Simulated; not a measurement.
# ErSb2Rh2, r2SCAN: a self-consistent calculation at fixed positions

Program: an electronic-structure code (development build), plane waves with its own PAW datasets. The cell is a known structure type with other elements put in, at an estimated volume. It was generated, and needn't be a real material.

## Input

Lengths are in Å, energies in eV and positions fractional. Keys for the starting density, mixing and convergence are left out.

```yaml
crystal:
  lattice:
    - [0.0, 4.408916, 0.0]
    - [4.408916, 0.0, 0.0]
    - [2.204458, 2.204458, -5.484013]
  atoms:
    - { symbol: Er, position: [0.0, 0.0, 0.0] }
    - { symbol: Sb, position: [0.378, 0.378, 0.244] }
    - { symbol: Sb, position: [0.622, 0.622, 0.756] }
    - { symbol: Rh, position: [0.75, 0.25, 0.5] }
    - { symbol: Rh, position: [0.25, 0.75, 0.5] }
kpoints:
  mp_grid: { grid: [5, 5, 4], shift: [0.5, 0.5, 0.5] }
magnetization:
  spin_polarized: false
scf:
  occupations: { method: fermi_dirac }
  lower_state_search: standard
hamiltonian:
  pseudopotentials: { kind: paw }
  xc: r2scan
basis:
  ecutwfc: 500
```

## Result

- Free energy: -37929.0087 eV per cell, -7585.8017 eV per atom (its zero depends on the PAW datasets)
- Energy extrapolated to zero smearing: -37928.7754 eV per cell
- Valence electrons: 86
- k-points at the start of the run: 50 (the crystal's symmetry wasn't imposed)
- Spin: not polarised

Electrons near each atom are the smooth valence density's integral over a sphere (radii in Å: Er 1.40, Sb 1.40, Rh 1.40). The spheres may overlap, only waves up to 11 Å⁻¹ are summed, and the values aren't ionic charges.

| Atom | Electrons |
|---|---|
| Er 1 | 19.88 |
| Sb 2 | 13.39 |
| Sb 3 | 13.39 |
| Rh 4 | 16.36 |
| Rh 5 | 16.36 |

Long-wave Fourier components of the smooth valence density, as its integral over the cell times exp(-iG·r), in electrons:

| h k l | d, Å | Re | Im |
|---|---|---|---|
| 0 0 1 | 5.484 | -9.61 | 0.00 |
| 0 1 0 | 4.091 | 1.29 | 0.00 |
| 0 1 1 | 4.091 | 1.29 | 0.00 |
| 1 0 0 | 4.091 | 1.29 | 0.00 |
| 1 0 1 | 4.091 | 1.29 | 0.00 |
| 1 1 1 | 3.118 | 10.9 | 0.00 |
| 1 -1 0 | 3.118 | 10.9 | 0.00 |
| 0 1 2 | 2.814 | 25.1 | 0.00 |
| 0 1 -1 | 2.814 | 25.1 | 0.00 |
| 1 0 2 | 2.814 | 25.1 | 0.00 |
| 1 0 -1 | 2.814 | 25.1 | 0.00 |
| 0 0 2 | 2.742 | 17.0 | 0.00 |
| 1 1 0 | 2.710 | 33.8 | 0.00 |
| 1 1 2 | 2.710 | 33.8 | 0.00 |

This state isn't known to be the ground state.
